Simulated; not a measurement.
# NiF5Cu, PBE with spin-orbit coupling: a self-consistent calculation at fixed positions

Program: an electronic-structure code (development build), plane waves with its own PAW datasets. The cell is a known structure type with other elements put in, then strained and with its atoms displaced. It was generated, and needn't be a real material.

## Input

Lengths are in Å, energies in eV and positions fractional. Keys for the starting density, mixing and convergence are left out.

```yaml
crystal:
  lattice:
    - [5.549222, -0.012195, -0.002131]
    - [0.021259, 4.999519, -0.006049]
    - [-0.565431, -1.124888, 3.501547]
  atoms:
    - { symbol: Ni, position: [0.001192, 0.014122, 0.028642], spin: 2, spin_axis: [-0.15196, -0.30231, 0.94102] }
    - { symbol: F, position: [0.14295, 0.275303, 0.809397] }
    - { symbol: F, position: [0.869242, 0.709245, 0.242496] }
    - { symbol: F, position: [0.482592, 0.497883, 0.505137] }
    - { symbol: F, position: [0.722784, 0.145728, 0.884449] }
    - { symbol: F, position: [0.292226, 0.880892, 0.084387] }
    - { symbol: Cu, position: [0.493811, 0.501448, 0.980769], spin: 1, spin_axis: [-0.15196, -0.30231, 0.94102] }
kpoints:
  mp_grid: { grid: [4, 4, 5], shift: [0.0, 0.5, 0.5] }
magnetization:
  noncollinear: true
  spin_orbit: true
scf:
  occupations: { method: fermi_dirac, width: 0.0676 }
hamiltonian:
  pseudopotentials: { kind: paw_fr }
  xc: pbe
basis:
  ecutwfc: 420
```

## Result

- Free energy: -16502.9555 eV per cell, -2357.5651 eV per atom (its zero depends on the PAW datasets)
- Energy extrapolated to zero smearing: -16502.9236 eV per cell
- Valence electrons: 72
- k-points at the start of the run: 80
- Spin: spinor wavefunctions
- Total spin moment of the cell: about (0.7, -1.1, 0.8) μB

Electrons near each atom are the smooth valence density's integral over a sphere (radii in Å: Ni 1.38, F 0.96, Cu 1.40). The spheres may overlap, only waves up to 11 Å⁻¹ are summed, and the values aren't ionic charges. The spin moments are the program's own, under a smooth weight round each atom that overlaps its neighbours', so an atom can show some of a neighbour's spin and they needn't add up to the total.

| Atom | Electrons | Spin moment (x, y, z), μB |
|---|---|---|
| Ni 1 | 18.08 | 0.38, -0.64, 0.39 |
| F 2 | 6.61 | 0.03, -0.05, 0.04 |
| F 3 | 6.58 | 0.03, -0.04, 0.04 |
| F 4 | 6.73 | 0.03, -0.05, 0.05 |
| F 5 | 6.68 | 0.08, -0.13, 0.09 |
| F 6 | 6.69 | 0.07, -0.12, 0.08 |
| Cu 7 | 18.70 | 0.15, -0.25, 0.23 |

Long-wave Fourier components of the smooth valence density, as its integral over the cell times exp(-iG·r), in electrons:

| h k l | d, Å | Re | Im |
|---|---|---|---|
| 1 0 0 | 5.479 | -1.81 | -1.69 |
| 0 1 0 | 4.758 | -1.56 | -2.13 |
| 1 -1 0 | 3.679 | 32.6 | 1.46 |
| 1 1 0 | 3.512 | 31.5 | -1.17 |
| 0 0 1 | 3.500 | 34.9 | 0.02 |
| 0 1 -1 | 3.354 | -5.19 | 0.81 |
| 1 0 -1 | 3.188 | 2.11 | 2.86 |
| 1 1 -1 | 3.025 | 25.1 | -4.63 |
| 1 0 1 | 2.758 | 5.34 | -6.40 |
| 2 0 0 | 2.740 | 20.7 | 3.01 |
| 1 -1 1 | 2.720 | 4.46 | 1.00 |
| 0 1 1 | 2.479 | 21.6 | -5.64 |
| 2 -1 0 | 2.424 | 0.89 | -2.33 |
| 1 -1 -1 | 2.384 | 24.1 | 2.36 |

This state isn't known to be the ground state.
